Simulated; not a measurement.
# BaHGeGa, a composed functional: a self-consistent calculation at fixed positions

Program: an electronic-structure code (development build), plane waves with its own PAW datasets. The cell is a known structure type with other elements put in, at an estimated volume. It was generated, and needn't be a real material.

## Input

Lengths are in Å, energies in eV and positions fractional. Keys for the starting density, mixing and convergence are left out.

```yaml
crystal:
  lattice:
    - [4.374389, 0.0, 0.0]
    - [-2.187194, 3.788336, 0.0]
    - [0.0, 0.0, 5.148333]
  atoms:
    - { symbol: Ba, position: [0.0, 0.0, 0.0] }
    - { symbol: H, position: [0.6667, 0.3333, 0.9056] }
    - { symbol: Ge, position: [0.3333, 0.6667, 0.4402] }
    - { symbol: Ga, position: [0.6667, 0.3333, 0.5585] }
kpoints:
  mp_grid: { grid: [3, 3, 2], shift: [0, 0, 0] }
magnetization:
  spin_polarized: false
scf:
  occupations: { method: fermi_dirac }
hamiltonian:
  pseudopotentials: { kind: paw }
  xc:
    exchange: pbe
    correlation: pbe
    exx: { coeff: 0.183, omega: 0.291 }
basis:
  ecutwfc: 420
```

## Result

The hybrid ran on the mesh above. Its free energy and density were then corrected to a 5×5×4 mesh, by adding the change that a PBE run showed between the two meshes.

- Free energy: -14049.9750 eV per cell, -3512.4938 eV per atom (its zero depends on the PAW datasets)
- Valence electrons: 38
- k-points at the start of the run: 8
- Spin: not polarised

Electrons near each atom are the smooth valence density's integral over a sphere (radii in Å: Ba 1.40, H 0.66, Ge 1.40, Ga 1.40). The spheres may overlap, only waves up to 11 Å⁻¹ are summed, and the values aren't ionic charges.

| Atom | Electrons |
|---|---|
| Ba 1 | 7.38 |
| H 2 | 0.67 |
| Ge 3 | 12.96 |
| Ga 4 | 12.07 |

Long-wave Fourier components of the smooth valence density, as its integral over the cell times exp(-iG·r), in electrons:

| h k l | d, Å | Re | Im |
|---|---|---|---|
| 0 0 1 | 5.148 | -14.4 | 0.08 |
| 1 0 0 | 3.788 | -6.13 | -0.01 |
| 0 1 0 | 3.788 | -6.13 | 0.01 |
| 1 -1 0 | 3.788 | -6.15 | 0.01 |
| 0 1 1 | 3.051 | 18.4 | -1.05 |
| 0 1 -1 | 3.051 | 5.67 | -0.97 |
| 1 0 1 | 3.051 | 5.67 | 0.97 |
| 1 0 -1 | 3.051 | 18.4 | 1.05 |
| 1 -1 1 | 3.051 | 18.4 | -1.05 |
| 1 -1 -1 | 3.051 | 5.68 | -0.97 |
| 0 0 2 | 2.574 | 15.2 | 1.00 |
| 1 1 0 | 2.187 | 17.1 | 0.00 |
| 2 -1 0 | 2.187 | 17.1 | 0.00 |
| 1 -2 0 | 2.187 | 17.1 | 0.00 |

This state isn't known to be the ground state.
